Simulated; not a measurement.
# CuO2Cr, r2SCAN +U: a self-consistent calculation at fixed positions

Program: an electronic-structure code (development build), plane waves with its own PAW datasets. The cell matches entry 8104066 of the Crystallography Open Database, at 1.001 times its volume per atom.

## Input

Lengths are in Å, energies in eV and positions fractional. Keys for the starting density, mixing and convergence are left out.

```yaml
crystal:
  lattice:
    - [1.48704123, 0.85854701, 5.70130829]
    - [-1.48704123, 0.85854701, 5.70130829]
    - [0.0, -1.71708402, 5.70130829]
  atoms:
    - { symbol: Cu, position: [0.0, 0.0, 0.0], spin: 1.0 }
    - { symbol: O, position: [0.10792, 0.10792, 0.10792] }
    - { symbol: O, position: [0.89208, 0.89208, 0.89208] }
    - { symbol: Cr, position: [0.5, 0.5, 0.5], spin: -3.0 }
kpoints:
  mp_grid: { grid: [7, 7, 7], shift: [0.5, 0.5, 0.5] }
magnetization:
  spin_polarized: true
scf:
  occupations: { method: fermi_dirac }
hamiltonian:
  pseudopotentials: { kind: paw }
  xc: r2scan
  hubbard:
    projectors: all-electron-ortho-atomic
    sites:
      - { species: Cr, l: d, u_eff: 1.53 }
      - { species: Cu, l: d, u_eff: 2.13 }
basis:
  ecutwfc: 500
```

## Result

- Free energy: -11151.8129 eV per cell, -2787.9532 eV per atom (its zero depends on the PAW datasets)
- Energy extrapolated to zero smearing: -11151.8129 eV per cell
- Valence electrons: 45
- k-points at the start of the run: 44
- Spin: collinear
- Total spin moment of the cell: about -3.0 μB

Electrons near each atom are the smooth valence density's integral over a sphere (radii in Å: Cu 1.40, O 0.95, Cr 1.40). The spheres may overlap, only waves up to 11 Å⁻¹ are summed, and the values aren't ionic charges. The spin moments are the program's own, from other spheres that don't overlap.

| Atom | Electrons | Spin moment, μB |
|---|---|---|
| Cu 1 | 18.97 | 0.00 |
| O 2 | 5.82 | 0.00 |
| O 3 | 5.82 | 0.00 |
| Cr 4 | 14.03 | -2.48 |

Long-wave Fourier components of the smooth valence density, as its integral over the cell times exp(-iG·r), in electrons:

| h k l | d, Å | Re | Im |
|---|---|---|---|
| 1 1 1 | 5.701 | 0.30 | 0.00 |
| 2 2 2 | 2.851 | 18.0 | 0.00 |
| 0 1 0 | 2.547 | 11.3 | 0.00 |
| 1 0 0 | 2.547 | 11.3 | 0.00 |
| 0 0 1 | 2.547 | 11.3 | 0.00 |
| 0 1 1 | 2.466 | 22.9 | 0.00 |
| 1 0 1 | 2.466 | 22.9 | 0.00 |
| 1 1 0 | 2.466 | 22.9 | 0.00 |
| 1 2 1 | 2.206 | 13.4 | 0.00 |
| 2 1 1 | 2.206 | 13.4 | 0.00 |
| 1 1 2 | 2.206 | 13.4 | 0.00 |
| 1 2 2 | 2.058 | -1.26 | 0.00 |
| 2 1 2 | 2.058 | -1.26 | 0.00 |
| 2 2 1 | 2.058 | -1.26 | 0.00 |

This state isn't known to be the ground state.
